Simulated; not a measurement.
# DyN6ReBa2, r2SCAN: a self-consistent calculation at fixed positions

Program: an electronic-structure code (development build), plane waves with its own PAW datasets. The cell is a known structure type with other elements put in, at an estimated volume. It was generated, and needn't be a real material.

## Input

Lengths are in Å, energies in eV and positions fractional. Keys for the starting density, mixing and convergence are left out.

```yaml
crystal:
  lattice:
    - [0.0, 4.231189, 4.231189]
    - [4.231189, 0.0, 4.231189]
    - [4.231189, 4.231189, 0.0]
  atoms:
    - { symbol: Dy, position: [0.5, 0.5, 0.5] }
    - { symbol: "N", position: [0.75, 0.25, 0.25] }
    - { symbol: "N", position: [0.25, 0.75, 0.25] }
    - { symbol: "N", position: [0.25, 0.75, 0.75] }
    - { symbol: "N", position: [0.75, 0.25, 0.75] }
    - { symbol: "N", position: [0.25, 0.25, 0.75] }
    - { symbol: "N", position: [0.75, 0.75, 0.25] }
    - { symbol: Re, position: [0.0, 0.0, 0.0] }
    - { symbol: Ba, position: [0.25, 0.25, 0.25] }
    - { symbol: Ba, position: [0.75, 0.75, 0.75] }
kpoints:
  mp_grid: { grid: [4, 4, 4], shift: [0.0, 0.0, 0.0] }
magnetization:
  spin_polarized: false
scf:
  occupations: { method: fermi_dirac }
  lower_state_search: standard
hamiltonian:
  pseudopotentials: { kind: paw }
  xc: r2scan
basis:
  ecutwfc: 500
```

## Result

- Free energy: -35733.6731 eV per cell, -3573.3673 eV per atom (its zero depends on the PAW datasets)
- Energy extrapolated to zero smearing: -35733.5129 eV per cell
- Valence electrons: 85
- k-points at the start of the run: 36 (the crystal's symmetry wasn't imposed)
- Spin: not polarised

Electrons near each atom are the smooth valence density's integral over a sphere (radii in Å: Dy 1.40, N 1.02, Re 1.40, Ba 1.40). The spheres may overlap, only waves up to 11 Å⁻¹ are summed, and the values aren't ionic charges.

| Atom | Electrons |
|---|---|
| Dy 1 | 18.71 |
| N 2 | 4.73 |
| N 3 | 4.73 |
| N 4 | 4.73 |
| N 5 | 4.73 |
| N 6 | 4.73 |
| N 7 | 4.73 |
| Re 8 | 13.63 |
| Ba 9 | 7.40 |
| Ba 10 | 7.40 |

Long-wave Fourier components of the smooth valence density, as its integral over the cell times exp(-iG·r), in electrons:

| h k l | d, Å | Re | Im |
|---|---|---|---|
| 0 0 1 | 4.886 | -4.84 | 0.00 |
| 0 1 0 | 4.886 | -4.84 | 0.00 |
| 1 0 0 | 4.886 | -4.84 | 0.00 |
| 1 1 1 | 4.886 | -4.84 | 0.00 |
| 0 1 1 | 4.231 | 23.2 | 0.00 |
| 1 0 1 | 4.231 | 23.2 | 0.00 |
| 1 1 0 | 4.231 | 23.2 | 0.00 |
| 1 2 1 | 2.992 | 20.5 | 0.00 |
| 2 1 1 | 2.992 | 20.5 | 0.00 |
| 0 1 -1 | 2.992 | 20.5 | 0.00 |
| 1 0 -1 | 2.992 | 20.5 | 0.00 |
| 1 1 2 | 2.992 | 20.5 | 0.00 |
| 1 -1 0 | 2.992 | 20.5 | 0.00 |
| 0 1 2 | 2.551 | -4.41 | 0.00 |

This state isn't known to be the ground state.
